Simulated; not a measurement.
# Ba2In4Ni2, PBEsol: a self-consistent calculation at fixed positions

Program: an electronic-structure code (development build), plane waves with its own PAW datasets. The cell is a known structure type with other elements put in, then strained and with its atoms displaced. It was generated, and needn't be a real material.

## Input

Lengths are in Å, energies in eV and positions fractional. Keys for the starting density, mixing and convergence are left out.

```yaml
crystal:
  lattice:
    - [4.506035, -0.003802, -0.07122]
    - [2.257954, -5.810475, -0.013612]
    - [0.12949, 0.0308, -8.094919]
  atoms:
    - { symbol: Ba, position: [0.060783, 0.890245, 0.745061] }
    - { symbol: Ba, position: [0.940161, 0.10611, 0.253425] }
    - { symbol: In, position: [0.32911, 0.32295, 0.953624] }
    - { symbol: In, position: [0.658306, 0.6793, 0.446368] }
    - { symbol: In, position: [0.672528, 0.657561, 0.048012] }
    - { symbol: In, position: [0.328889, 0.341856, 0.566374] }
    - { symbol: Ni, position: [0.781871, 0.432713, 0.742786] }
    - { symbol: Ni, position: [0.206886, 0.572662, 0.263078] }
kpoints:
  mp_grid: { grid: [4, 3, 3], shift: [0.5, 0.5, 0.0] }
magnetization:
  spin_polarized: false
scf:
  occupations: { method: fermi_dirac }
  lower_state_search: "off"
hamiltonian:
  pseudopotentials: { kind: paw }
  xc: pbesol
basis:
  ecutwfc: 420
```

## Result

- Free energy: -45439.2680 eV per cell, -5679.9085 eV per atom (its zero depends on the PAW datasets)
- Energy extrapolated to zero smearing: -45439.1840 eV per cell
- Valence electrons: 108
- k-points at the start of the run: 18
- Spin: not polarised

Electrons near each atom are the smooth valence density's integral over a sphere (radii in Å: Ba 1.40, In 1.40, Ni 1.38). The spheres may overlap, only waves up to 11 Å⁻¹ are summed, and the values aren't ionic charges.

| Atom | Electrons |
|---|---|
| Ba 1 | 7.39 |
| Ba 2 | 7.39 |
| In 3 | 11.46 |
| In 4 | 11.49 |
| In 5 | 11.45 |
| In 6 | 11.50 |
| Ni 7 | 17.43 |
| Ni 8 | 17.40 |

Long-wave Fourier components of the smooth valence density, as its integral over the cell times exp(-iG·r), in electrons:

| h k l | d, Å | Re | Im |
|---|---|---|---|
| 0 0 1 | 8.092 | -2.00 | 0.81 |
| 0 1 0 | 5.808 | -40.6 | 0.69 |
| 0 1 -1 | 4.736 | -16.4 | -1.03 |
| 0 1 1 | 4.702 | 18.6 | -2.61 |
| 1 1 0 | 4.202 | -3.09 | -0.12 |
| 1 0 0 | 4.197 | -1.51 | -0.12 |
| 0 0 2 | 4.046 | -11.7 | -0.24 |
| 1 0 1 | 3.776 | -15.5 | -0.46 |
| 1 1 1 | 3.771 | 14.9 | -0.91 |
| 1 1 -1 | 3.689 | -17.7 | -1.17 |
| 1 0 -1 | 3.677 | 14.9 | 1.78 |
| 0 1 -2 | 3.332 | 9.94 | -0.49 |
| 0 1 2 | 3.308 | 3.80 | 0.92 |
| 1 0 2 | 2.961 | -22.1 | 0.51 |

This state isn't known to be the ground state.
